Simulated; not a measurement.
# CuS2, a composed functional: a self-consistent calculation at fixed positions

Program: an electronic-structure code (development build), plane waves with its own PAW datasets. The cell is a known structure type with other elements put in, at an estimated volume. It was generated, and needn't be a real material.

## Input

Lengths are in Å, energies in eV and positions fractional. Keys for the starting density, mixing and convergence are left out.

```yaml
crystal:
  lattice:
    - [1.63354704, 2.82938563, 0.0]
    - [-1.63354704, 2.82938563, 0.0]
    - [0.0, 0.0, 4.77766758]
  atoms:
    - { symbol: Cu, position: [0.0, 0.0, 0.0] }
    - { symbol: S, position: [0.6667, 0.6666, 0.2775] }
    - { symbol: S, position: [0.3333, 0.3334, 0.7225] }
kpoints:
  mp_grid: { grid: [6, 6, 4], shift: [0.0, 0.0, 0.0] }
magnetization:
  spin_polarized: false
scf:
  occupations: { method: fermi_dirac }
  lower_state_search: "off"
hamiltonian:
  pseudopotentials: { kind: paw }
  xc: { exchange: rpw86, correlation: pbe }
basis:
  ecutwfc: 420
```

## Result

- Free energy: -8485.1775 eV per cell, -2828.3925 eV per atom (its zero depends on the PAW datasets)
- Energy extrapolated to zero smearing: -8485.1427 eV per cell
- Valence electrons: 31
- k-points at the start of the run: 47
- Spin: not polarised

Electrons near each atom are the smooth valence density's integral over a sphere (radii in Å: Cu 1.40, S 1.32). The spheres may overlap, only waves up to 11 Å⁻¹ are summed, and the values aren't ionic charges.

| Atom | Electrons |
|---|---|
| Cu 1 | 19.09 |
| S 2 | 5.29 |
| S 3 | 5.29 |

Long-wave Fourier components of the smooth valence density, as the integral over the cell of the density times exp(-iG·r), in electrons:

| h k l | d, Å | Re | Im |
|---|---|---|---|
| 0 0 1 | 4.778 | 15.4 | 0.00 |
| 0 1 0 | 2.829 | 11.8 | 0.00 |
| 1 1 0 | 2.829 | 11.8 | 0.00 |
| 1 0 0 | 2.829 | 11.8 | 0.00 |
| 0 1 1 | 2.434 | 16.1 | 0.00 |
| 0 1 -1 | 2.434 | 10.4 | 0.00 |
| 1 1 1 | 2.434 | 10.4 | 0.00 |
| 1 1 -1 | 2.434 | 16.1 | 0.00 |
| 1 0 1 | 2.434 | 16.1 | 0.00 |
| 1 0 -1 | 2.434 | 10.4 | 0.00 |
| 0 0 2 | 2.389 | 9.82 | 0.00 |
| 0 1 2 | 1.825 | 10.7 | 0.00 |
| 0 1 -2 | 1.825 | 11.2 | 0.00 |
| 1 0 2 | 1.825 | 10.7 | 0.00 |

This state isn't known to be the ground state.
